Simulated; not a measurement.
# Mn2S4Sc4, r2SCAN: a self-consistent calculation at fixed positions

Program: an electronic-structure code (development build), plane waves with its own PAW datasets. The cell is a known structure type with other elements put in, at an estimated volume. It was generated, and needn't be a real material.

## Input

Lengths are in Å, energies in eV and positions fractional. Keys for the starting density, mixing and convergence are left out.

```yaml
crystal:
  lattice:
    - [0.0, 0.0, 5.607293]
    - [6.63451, 0.0, 0.0]
    - [3.317255, 6.023863, -2.803647]
  atoms:
    - { symbol: Mn, position: [0.25, 0.0, 0.0] }
    - { symbol: Mn, position: [0.75, 0.0, 0.0] }
    - { symbol: S, position: [0.9047, 0.2732, 0.8094] }
    - { symbol: S, position: [0.0953, 0.7268, 0.1906] }
    - { symbol: S, position: [0.5953, 0.0826, 0.1906] }
    - { symbol: S, position: [0.4047, 0.9174, 0.8094] }
    - { symbol: Sc, position: [0.1504, 0.1924, 0.3008] }
    - { symbol: Sc, position: [0.8496, 0.8076, 0.6992] }
    - { symbol: Sc, position: [0.3496, 0.4932, 0.6992] }
    - { symbol: Sc, position: [0.6504, 0.5068, 0.3008] }
kpoints:
  mp_grid: { grid: [4, 3, 3], shift: [0.0, 0.0, 0.5] }
magnetization:
  spin_polarized: false
scf:
  occupations: { method: fermi_dirac }
  lower_state_search: "off"
hamiltonian:
  pseudopotentials: { kind: paw }
  xc: r2scan
basis:
  ecutwfc: 500
```

## Result

- Free energy: -19997.3943 eV per cell, -1999.7394 eV per atom (its zero depends on the PAW datasets)
- Energy extrapolated to zero smearing: -19997.1685 eV per cell
- Valence electrons: 98
- k-points at the start of the run: 14
- Spin: not polarised

Electrons near each atom are the smooth valence density's integral over a sphere (radii in Å: Mn 1.40, S 1.32, Sc 1.40). The spheres may overlap, only waves up to 11 Å⁻¹ are summed, and the values aren't ionic charges.

| Atom | Electrons |
|---|---|
| Mn 1 | 15.38 |
| Mn 2 | 15.38 |
| S 3 | 5.52 |
| S 4 | 5.52 |
| S 5 | 5.52 |
| S 6 | 5.52 |
| Sc 7 | 9.22 |
| Sc 8 | 9.22 |
| Sc 9 | 9.22 |
| Sc 10 | 9.22 |

Long-wave Fourier components of the smooth valence density, as its integral over the cell times exp(-iG·r), in electrons:

| h k l | d, Å | Re | Im |
|---|---|---|---|
| 0 0 1 | 6.024 | 22.7 | 0.00 |
| 0 1 0 | 5.812 | 22.1 | 0.00 |
| 0 1 1 | 5.812 | 22.1 | 0.00 |
| 1 1 1 | 3.490 | -11.2 | 0.00 |
| 1 1 -1 | 3.490 | 11.2 | 0.00 |
| 1 -1 0 | 3.490 | 11.2 | 0.00 |
| 1 -1 -2 | 3.490 | -11.2 | 0.00 |
| 0 1 -1 | 3.436 | 35.9 | 0.00 |
| 0 1 2 | 3.436 | 35.9 | 0.00 |
| 0 2 1 | 3.317 | 4.21 | 0.00 |
| 0 0 2 | 3.012 | -7.06 | 0.00 |
| 0 2 0 | 2.906 | 21.1 | 0.00 |
| 0 2 2 | 2.906 | 21.1 | 0.00 |
| 2 0 -1 | 2.804 | 12.4 | 0.00 |

This state isn't known to be the ground state.
